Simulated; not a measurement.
# Sc2Ce2Ga2, LDA +U with spin-orbit coupling: a self-consistent calculation at fixed positions

Program: an electronic-structure code (development build), plane waves with its own PAW datasets. The cell is a known structure type with other elements put in, at an estimated volume. It was generated, and needn't be a real material.

## Input

Lengths are in Å, energies in eV and positions fractional. Keys for the starting density, mixing and convergence are left out.

```yaml
crystal:
  lattice:
    - [0.0, 4.349602, 0.0]
    - [4.349602, 0.0, 0.0]
    - [2.174801, 2.174801, -7.990305]
  atoms:
    - { symbol: Sc, position: [0.5, 0.0, 0.0] }
    - { symbol: Sc, position: [0.0, 0.5, 0.0] }
    - { symbol: Ce, position: [0.326, 0.326, 0.348] }
    - { symbol: Ce, position: [0.674, 0.674, 0.652] }
    - { symbol: Ga, position: [0.124, 0.124, 0.752] }
    - { symbol: Ga, position: [0.876, 0.876, 0.248] }
kpoints:
  mp_grid: { grid: [4, 4, 3], shift: [0.0, 0.0, 0.5] }
magnetization:
  noncollinear: true
  spin_orbit: true
scf:
  occupations: { method: gaussian, width: 0.2022 }
hamiltonian:
  pseudopotentials: { kind: paw_fr }
  xc: lda
  hubbard:
    projectors: all-electron-ortho-atomic
    sites: [{ species: Ce, l: f, u_eff: 6.08 }]
basis:
  ecutwfc: 420
```

## Result

- Free energy: -24396.5271 eV per cell, -4066.0879 eV per atom (its zero depends on the PAW datasets)
- Energy extrapolated to zero smearing: -24396.3784 eV per cell
- Valence electrons: 72
- k-points at the start of the run: 26 (the crystal's symmetry wasn't imposed)
- Spin: spinor wavefunctions, with every site's spin moment under 0.01 μB

Electrons near each atom are the smooth valence density's integral over a sphere (radii in Å: Sc 1.40, Ce 1.40, Ga 1.40). The spheres may overlap, only waves up to 11 Å⁻¹ are summed, and the values aren't ionic charges.

| Atom | Electrons |
|---|---|
| Sc 1 | 9.54 |
| Sc 2 | 9.54 |
| Ce 3 | 9.27 |
| Ce 4 | 9.27 |
| Ga 5 | 12.14 |
| Ga 6 | 12.14 |

Eigenvalues of the Hubbard occupation matrices (spin and orbital together):

- Ce 3 4f: 0.00 0.00 0.00 0.00 0.00 0.00 0.00 0.00 0.01 0.01 0.01 0.01 0.42 0.42
- Ce 4 4f: 0.00 0.00 0.00 0.00 0.00 0.00 0.00 0.00 0.01 0.01 0.01 0.01 0.42 0.42

Long-wave Fourier components of the smooth valence density, as its integral over the cell times exp(-iG·r), in electrons:

| h k l | d, Å | Re | Im |
|---|---|---|---|
| 0 0 1 | 7.990 | 8.43 | 0.00 |
| 0 1 0 | 4.197 | 8.70 | 0.00 |
| 0 1 1 | 4.197 | 8.70 | 0.00 |
| 1 0 0 | 4.197 | 8.70 | 0.00 |
| 1 0 1 | 4.197 | 8.70 | 0.00 |
| 0 0 2 | 3.995 | -9.98 | 0.00 |
| 0 1 2 | 3.369 | -2.80 | 0.00 |
| 0 1 -1 | 3.369 | -2.80 | 0.00 |
| 1 0 2 | 3.369 | -2.81 | 0.00 |
| 1 0 -1 | 3.369 | -2.81 | 0.00 |
| 1 1 1 | 3.076 | 15.1 | 0.00 |
| 1 -1 0 | 3.076 | 15.1 | 0.00 |
| 1 1 0 | 2.870 | -16.7 | 0.00 |
| 1 1 2 | 2.870 | -16.7 | 0.00 |

This state isn't known to be the ground state. An open f shell has many self-consistent states, and a run often ends in a higher one.
